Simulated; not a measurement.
# Co2Ge2La2, PBE: a self-consistent calculation at fixed positions

Program: an electronic-structure code (development build), plane waves with its own PAW datasets. The cell is a known structure type with other elements put in, then strained and with its atoms displaced. It was generated, and needn't be a real material.

## Input

Lengths are in Å, energies in eV and positions fractional. Keys for the starting density, mixing and convergence are left out.

```yaml
crystal:
  lattice:
    - [4.211452, 0.009431, -0.001837]
    - [0.009431, 4.195086, -0.003331]
    - [-0.003036, -0.005504, 6.964484]
  atoms:
    - { symbol: Co, position: [0.090727, 0.073012, 0.999835] }
    - { symbol: Co, position: [0.510593, 0.509934, 0.049068] }
    - { symbol: Ge, position: [0.978501, 0.433138, 0.842377] }
    - { symbol: Ge, position: [0.518736, 0.033668, 0.193851] }
    - { symbol: La, position: [0.017033, 0.547031, 0.310923] }
    - { symbol: La, position: [0.524422, 0.003435, 0.654602] }
kpoints:
  mp_grid: { grid: [4, 4, 3], shift: [0.0, 0.0, 0.0] }
magnetization:
  spin_polarized: false
scf:
  occupations: { method: fermi_dirac }
  lower_state_search: "off"
hamiltonian:
  pseudopotentials: { kind: paw }
  xc: pbe
basis:
  ecutwfc: 420
```

## Result

- Free energy: -31343.6307 eV per cell, -5223.9384 eV per atom (its zero depends on the PAW datasets)
- Energy extrapolated to zero smearing: -31343.5277 eV per cell
- Valence electrons: 84
- k-points at the start of the run: 26
- Spin: not polarised

Electrons near each atom are the smooth valence density's integral over a sphere (radii in Å: Co 1.39, Ge 1.40, La 1.40). The spheres may overlap, only waves up to 11 Å⁻¹ are summed, and the values aren't ionic charges.

| Atom | Electrons |
|---|---|
| Co 1 | 17.28 |
| Co 2 | 16.95 |
| Ge 3 | 13.63 |
| Ge 4 | 13.41 |
| La 5 | 8.40 |
| La 6 | 8.24 |

Long-wave Fourier components of the smooth valence density, as the integral over the cell of the density times exp(-iG·r), in electrons:

| h k l | d, Å | Re | Im |
|---|---|---|---|
| 0 0 1 | 6.965 | 34.5 | -7.10 |
| 1 0 0 | 4.211 | -2.21 | -3.70 |
| 0 1 0 | 4.195 | -0.51 | -10.9 |
| 1 0 -1 | 3.605 | 2.54 | -19.4 |
| 1 0 1 | 3.602 | 0.69 | 8.22 |
| 0 1 -1 | 3.596 | -6.89 | -4.26 |
| 0 1 1 | 3.591 | -0.21 | -13.7 |
| 0 0 2 | 3.482 | 6.63 | -6.14 |
| 1 1 0 | 2.979 | -5.92 | -12.2 |
| 1 -1 0 | 2.966 | -1.46 | 0.16 |
| 1 1 -1 | 2.740 | 6.18 | -12.4 |
| 1 1 1 | 2.737 | 20.4 | -16.1 |
| 1 -1 1 | 2.729 | 14.7 | -2.35 |
| 1 -1 -1 | 2.728 | 22.5 | 1.82 |

This state isn't known to be the ground state. Spin polarisation was switched off, and a magnetic state may lie much lower.
